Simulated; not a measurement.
# K4Ag2P2, PBE: a self-consistent calculation at fixed positions

Program: an electronic-structure code (development build), plane waves with its own PAW datasets. The cell is a known structure type with other elements put in, then strained and with its atoms displaced. It was generated, and needn't be a real material.

## Input

Lengths are in Å, energies in eV and positions fractional. Keys for the starting density, mixing and convergence are left out.

```yaml
crystal:
  lattice:
    - [5.062098, 3.969368, 0.00401]
    - [5.131888, -4.057663, -0.002477]
    - [-0.000921, -0.004931, -6.16558]
  atoms:
    - { symbol: K, position: [0.688863, 0.952418, 0.757794] }
    - { symbol: K, position: [0.311241, 0.026584, 0.252496] }
    - { symbol: K, position: [0.97884, 0.6849, 0.263796] }
    - { symbol: K, position: [0.047244, 0.306076, 0.756436] }
    - { symbol: Ag, position: [0.514468, 0.498449, 0.00309] }
    - { symbol: Ag, position: [0.507074, 0.502657, 0.501494] }
    - { symbol: P, position: [0.236211, 0.768555, 0.749226] }
    - { symbol: P, position: [0.74946, 0.241336, 0.248149] }
kpoints:
  mp_grid: { grid: [3, 3, 3], shift: [0.5, 0.0, 0.0] }
magnetization:
  spin_polarized: false
scf:
  occupations: { method: fermi_dirac }
  lower_state_search: "off"
hamiltonian:
  pseudopotentials: { kind: paw }
  xc: pbe
basis:
  ecutwfc: 420
```

## Result

- Free energy: -22846.2240 eV per cell, -2855.7780 eV per atom (its zero depends on the PAW datasets)
- Energy extrapolated to zero smearing: -22846.2236 eV per cell
- Valence electrons: 84
- k-points at the start of the run: 14
- Spin: not polarised

Electrons near each atom are the smooth valence density's integral over a sphere (radii in Å: K 1.40, Ag 1.40, P 1.39). The spheres may overlap, only waves up to 11 Å⁻¹ are summed, and the values aren't ionic charges.

| Atom | Electrons |
|---|---|
| K 1 | 7.83 |
| K 2 | 7.83 |
| K 3 | 7.83 |
| K 4 | 7.83 |
| Ag 5 | 18.02 |
| Ag 6 | 18.01 |
| P 7 | 4.25 |
| P 8 | 4.32 |

Long-wave Fourier components of the smooth valence density, as the integral over the cell of the density times exp(-iG·r), in electrons:

| h k l | d, Å | Re | Im |
|---|---|---|---|
| 0 1 0 | 6.360 | -24.6 | 0.93 |
| 1 0 0 | 6.253 | -24.8 | 1.11 |
| 0 0 1 | 6.166 | -0.07 | -0.13 |
| 1 1 0 | 5.096 | 24.2 | -2.34 |
| 0 1 1 | 4.429 | 2.79 | -0.63 |
| 0 1 -1 | 4.424 | -2.12 | -1.62 |
| 1 0 -1 | 4.394 | 2.36 | 0.76 |
| 1 0 1 | 4.387 | -3.04 | 1.27 |
| 1 -1 0 | 4.013 | 19.8 | -2.03 |
| 1 1 -1 | 3.929 | -0.40 | 0.72 |
| 1 1 1 | 3.928 | 0.35 | -1.98 |
| 1 -1 -1 | 3.366 | 21.2 | -1.77 |
| 1 -1 1 | 3.361 | -21.1 | 1.88 |
| 0 2 0 | 3.180 | 24.1 | 0.86 |

This state isn't known to be the ground state.
